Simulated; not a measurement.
# K2CdSe2O6, a composed functional: a self-consistent calculation at fixed positions

Program: an electronic-structure code (development build), plane waves with its own PAW datasets. The cell is strained, with displaced atoms. It was generated, and needn't be a real material.

## Input

Lengths are in Å, energies in eV and positions fractional. Keys for the starting density, mixing and convergence are left out.

```yaml
crystal:
  lattice:
    - [5.785703, -0.003378, 0.001916]
    - [-2.895777, 5.008348, -0.001458]
    - [0.004074, -3.33841, 6.411979]
  atoms:
    - { symbol: K, position: [0.747903, 0.617947, 0.401388] }
    - { symbol: K, position: [0.199244, 0.368945, 0.592194] }
    - { symbol: Cd, position: [0.98613, 0.995519, 0.00863] }
    - { symbol: Se, position: [0.598829, 0.23253, 0.863828] }
    - { symbol: Se, position: [0.358502, 0.745146, 0.105223] }
    - { symbol: O, position: [0.731352, 0.005231, 0.723118] }
    - { symbol: O, position: [0.749674, 0.499611, 0.770384] }
    - { symbol: O, position: [0.290771, 0.05244, 0.762981] }
    - { symbol: O, position: [0.252702, 0.972776, 0.232551] }
    - { symbol: O, position: [0.732928, 0.000683, 0.265312] }
    - { symbol: O, position: [0.290605, 0.546223, 0.254865] }
kpoints:
  mp_grid: { grid: [4, 4, 3], shift: [0.0, 0.0, 0.0] }
magnetization:
  spin_polarized: false
scf:
  occupations: { method: fermi_dirac }
  lower_state_search: "off"
hamiltonian:
  pseudopotentials: { kind: paw }
  xc: { exchange: r2scan, correlation: pbe }
basis:
  ecutwfc: 500
```

## Result

- Free energy: -25717.6992 eV per cell, -2337.9727 eV per atom (its zero depends on the PAW datasets)
- Energy extrapolated to zero smearing: -25717.6992 eV per cell
- Valence electrons: 106
- k-points at the start of the run: 26
- Spin: not polarised

Electrons near each atom are the smooth valence density's integral over a sphere (radii in Å: K 1.40, Cd 1.40, Se 1.40, O 0.95). The spheres may overlap, only waves up to 11 Å⁻¹ are summed, and the values aren't ionic charges.

| Atom | Electrons |
|---|---|
| K 1 | 7.85 |
| K 2 | 7.82 |
| Cd 3 | 18.50 |
| Se 4 | 17.13 |
| Se 5 | 16.17 |
| O 6 | 5.67 |
| O 7 | 5.73 |
| O 8 | 6.00 |
| O 9 | 5.80 |
| O 10 | 5.60 |
| O 11 | 5.67 |

Long-wave Fourier components of the smooth valence density, as its integral over the cell times exp(-iG·r), in electrons:

| h k l | d, Å | Re | Im |
|---|---|---|---|
| 0 0 1 | 6.412 | 26.0 | 0.67 |
| 1 -1 0 | 4.849 | 3.67 | 0.89 |
| 1 0 0 | 4.846 | -4.43 | -0.24 |
| 0 1 -1 | 4.845 | -3.52 | 2.23 |
| 1 -1 1 | 4.446 | 14.0 | -3.78 |
| 0 1 0 | 4.441 | 18.4 | 0.62 |
| 1 0 -1 | 4.440 | 16.4 | -0.69 |
| 1 0 1 | 3.469 | -12.4 | -5.25 |
| 1 -1 -1 | 3.469 | -18.4 | -1.89 |
| 0 1 -2 | 3.469 | -13.1 | 6.87 |
| 0 0 2 | 3.206 | -8.32 | -0.56 |
| 1 -1 2 | 3.053 | 39.9 | 4.78 |
| 0 1 1 | 3.050 | 41.4 | 2.31 |
| 1 0 -2 | 3.050 | 40.7 | 3.32 |

This state isn't known to be the ground state.
